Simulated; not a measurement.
# Ag2, r2SCAN: a self-consistent calculation at fixed positions

Program: an electronic-structure code (development build), plane waves with its own PAW datasets. The cell is a known structure type with other elements put in, at an estimated volume. It was generated, and needn't be a real material.

## Input

Lengths are in Å, energies in eV and positions fractional. Keys for the starting density, mixing and convergence are left out.

```yaml
crystal:
  lattice:
    - [4.69149987, 0.73642041, 2.02740094]
    - [-1.63101105, 0.97969279, 2.07480113]
    - [0.05495667, -1.72001863, 2.01020152]
  atoms:
    - { symbol: Ag, position: [0.960902, 0.912741, 0.071295] }
    - { symbol: Ag, position: [0.523291, 0.519445, 0.992996] }
kpoints:
  mp_grid: { grid: [4, 7, 7], shift: [0.0, 0.0, 0.0] }
magnetization:
  spin_polarized: false
scf:
  occupations: { method: fermi_dirac }
  lower_state_search: "off"
hamiltonian:
  pseudopotentials: { kind: paw }
  xc: r2scan
basis:
  ecutwfc: 500
```

## Result

- Free energy: -15207.1494 eV per cell, -7603.5747 eV per atom (its zero depends on the PAW datasets)
- Energy extrapolated to zero smearing: -15207.1440 eV per cell
- Valence electrons: 38
- k-points at the start of the run: 99
- Spin: not polarised

Electrons near each atom are the smooth valence density's integral over a sphere (radii in Å: Ag 1.40). The spheres may overlap, only waves up to 11 Å⁻¹ are summed, and the values aren't ionic charges.

| Atom | Electrons |
|---|---|
| Ag 1 | 18.29 |
| Ag 2 | 18.29 |

Long-wave Fourier components of the smooth valence density, as its integral over the cell times exp(-iG·r), in electrons:

| h k l | d, Å | Re | Im |
|---|---|---|---|
| 1 0 0 | 4.829 | -0.31 | 6.25 |
| 1 -1 0 | 2.580 | 21.8 | -3.59 |
| 0 1 0 | 2.558 | -1.55 | 7.15 |
| 1 0 1 | 2.458 | -0.16 | -1.03 |
| 2 0 0 | 2.414 | 19.2 | 1.92 |
| 0 0 1 | 2.385 | 19.6 | -4.02 |
| 0 1 1 | 2.214 | -0.02 | 1.70 |
| 2 -1 0 | 2.070 | 0.12 | 1.03 |
| 1 1 1 | 2.044 | 16.5 | 1.00 |
| 2 0 1 | 2.037 | 16.9 | -1.74 |
| 1 1 0 | 2.036 | 14.3 | 3.84 |
| 1 -1 -1 | 1.982 | 16.4 | 0.64 |
| 1 0 -1 | 1.918 | -1.69 | 6.56 |
| 2 1 1 | 1.666 | -0.64 | 5.76 |

This state isn't known to be the ground state.
